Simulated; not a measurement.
# Cs2Pd4F10, PBE: a self-consistent calculation at fixed positions

Program: an electronic-structure code (development build), plane waves with its own PAW datasets. The cell is a slab in vacuum. It was generated, and needn't be a real material.

## Input

Lengths are in Å, energies in eV and positions fractional. Keys for the starting density, mixing and convergence are left out.

```yaml
crystal:
  lattice:
    - [10.276797, 0.0, 0.0]
    - [0.979471, -7.393798, 0.0]
    - [0.0, 0.0, 19.47959756]
  atoms:
    - { symbol: Cs, position: [0.301315, 0.581594, 0.5621945] }
    - { symbol: Cs, position: [0.056554, 0.089838, 0.55373707] }
    - { symbol: Pd, position: [0.674171, 0.349615, 0.5517271] }
    - { symbol: Pd, position: [0.398145, 0.131596, 0.438986] }
    - { symbol: Pd, position: [0.654567, 0.843663, 0.54482284] }
    - { symbol: Pd, position: [0.874445, 0.598936, 0.46795427] }
    - { symbol: F, position: [0.226733, 0.887034, 0.44820718] }
    - { symbol: F, position: [0.517104, 0.316517, 0.46793103] }
    - { symbol: F, position: [0.958271, 0.845298, 0.4378055] }
    - { symbol: F, position: [0.564557, 0.909673, 0.47150778] }
    - { symbol: F, position: [0.589753, 0.62701, 0.55911142] }
    - { symbol: F, position: [0.998655, 0.553877, 0.53982756] }
    - { symbol: F, position: [0.800027, 0.394347, 0.47558302] }
    - { symbol: F, position: [0.229285, 0.318022, 0.45355589] }
    - { symbol: F, position: [0.751823, 0.048597, 0.53799551] }
    - { symbol: F, position: [0.314746, 0.137399, 0.56012682] }
kpoints:
  mp_grid: { grid: [2, 3, 1], shift: [0.5, 0.0, 0.0] }
magnetization:
  spin_polarized: false
scf:
  occupations: { method: fermi_dirac }
hamiltonian:
  pseudopotentials: { kind: paw }
  xc: pbe
basis:
  ecutwfc: 420
```

## Result

- Free energy: -47305.6532 eV per cell, -2956.6033 eV per atom (its zero depends on the PAW datasets)
- Energy extrapolated to zero smearing: -47305.4578 eV per cell
- Valence electrons: 160
- k-points at the start of the run: 3
- Spin: not polarised

Electrons near each atom are the smooth valence density's integral over a sphere (radii in Å: Cs 1.40, Pd 1.40, F 0.96). The spheres may overlap, only waves up to 11 Å⁻¹ are summed, and the values aren't ionic charges.

| Atom | Electrons |
|---|---|
| Cs 1 | 6.67 |
| Cs 2 | 6.68 |
| Pd 3 | 16.97 |
| Pd 4 | 16.77 |
| Pd 5 | 18.00 |
| Pd 6 | 17.48 |
| F 7 | 6.53 |
| F 8 | 6.62 |
| F 9 | 6.55 |
| F 10 | 6.78 |
| F 11 | 6.75 |
| F 12 | 6.66 |
| F 13 | 6.76 |
| F 14 | 6.58 |
| F 15 | 6.67 |
| F 16 | 6.59 |

Long-wave Fourier components of the smooth valence density, as its integral over the cell times exp(-iG·r), in electrons:

| h k l | d, Å | Re | Im |
|---|---|---|---|
| 0 0 1 | 19.480 | -151 | 4.17 |
| 1 0 0 | 10.188 | -18.2 | 23.1 |
| 0 0 2 | 9.740 | 126 | -6.99 |
| 1 0 1 | 9.028 | 7.88 | -26.7 |
| 1 0 -1 | 9.028 | 25.7 | -19.8 |
| 0 1 0 | 7.394 | 0.86 | -5.55 |
| 1 0 2 | 7.040 | 3.73 | 29.9 |
| 1 0 -2 | 7.040 | -29.6 | 17.0 |
| 0 1 1 | 6.913 | -1.60 | 0.51 |
| 0 1 -1 | 6.913 | 1.21 | 9.41 |
| 0 0 3 | 6.493 | -89.7 | 7.62 |
| 1 1 0 | 6.397 | -31.7 | -0.66 |
| 1 1 1 | 6.077 | 34.8 | 9.71 |
| 1 1 -1 | 6.077 | 26.4 | -8.29 |

This state isn't known to be the ground state.
